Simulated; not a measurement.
# Sn2S2Ni3, r2SCAN: a self-consistent calculation at fixed positions

Program: an electronic-structure code (development build), plane waves with its own PAW datasets. The cell is strained, with displaced atoms. It was generated, and needn't be a real material.

## Input

Lengths are in Å, energies in eV and positions fractional. Keys for the starting density, mixing and convergence are left out.

```yaml
crystal:
  lattice:
    - [5.373607, 0.132912, -0.012014]
    - [2.747272, 4.730156, 0.001988]
    - [2.659588, 1.606007, 4.433885]
  atoms:
    - { symbol: Sn, position: [0.543412, 0.475865, 0.504811] }
    - { symbol: S, position: [0.214208, 0.214161, 0.206512] }
    - { symbol: S, position: [0.746163, 0.793842, 0.782955] }
    - { symbol: Sn, position: [0.992678, 0.978447, 0.012446] }
    - { symbol: Ni, position: [0.992791, 0.470519, 0.52053] }
    - { symbol: Ni, position: [0.503338, 0.031586, 0.473156] }
    - { symbol: Ni, position: [0.503283, 0.457663, 0.01232] }
kpoints:
  mp_grid: { grid: [4, 4, 4], shift: [0.5, 0.5, 0.0] }
magnetization:
  spin_polarized: true
scf:
  occupations: { method: fermi_dirac }
hamiltonian:
  pseudopotentials: { kind: paw }
  xc: r2scan
basis:
  ecutwfc: 500
```

## Result

- Free energy: -31426.9078 eV per cell, -4489.5583 eV per atom (its zero depends on the PAW datasets)
- Energy extrapolated to zero smearing: -31426.8525 eV per cell
- Valence electrons: 94
- k-points at the start of the run: 32
- Spin: collinear, with every site's spin moment under 0.01 μB

Electrons near each atom are the smooth valence density's integral over a sphere (radii in Å: Sn 1.40, S 1.32, Ni 1.38). The spheres may overlap, only waves up to 11 Å⁻¹ are summed, and the values aren't ionic charges.

| Atom | Electrons |
|---|---|
| Sn 1 | 12.26 |
| S 2 | 5.65 |
| S 3 | 5.57 |
| Sn 4 | 12.28 |
| Ni 5 | 18.06 |
| Ni 6 | 18.27 |
| Ni 7 | 18.17 |

Long-wave Fourier components of the smooth valence density, as the integral over the cell of the density times exp(-iG·r), in electrons:

| h k l | d, Å | Re | Im |
|---|---|---|---|
| 1 1 1 | 4.441 | 42.3 | 5.48 |
| 0 0 1 | 4.437 | -13.5 | -2.25 |
| 0 1 0 | 4.401 | -13.1 | -10.3 |
| 1 0 0 | 4.345 | -14.4 | 4.76 |
| 1 1 0 | 3.878 | -2.26 | 3.44 |
| 0 1 1 | 3.815 | -1.81 | 0.13 |
| 1 0 1 | 3.755 | -2.80 | 0.73 |
| 1 2 1 | 2.735 | 5.95 | -10.4 |
| 0 1 -1 | 2.710 | 6.77 | 6.97 |
| 1 1 2 | 2.707 | 4.56 | -0.68 |
| 1 0 -1 | 2.705 | 5.70 | -5.95 |
| 2 1 1 | 2.686 | 4.18 | -0.08 |
| 1 -1 0 | 2.647 | 4.72 | -7.14 |
| 1 2 0 | 2.336 | -12.3 | 5.41 |

This state isn't known to be the ground state.
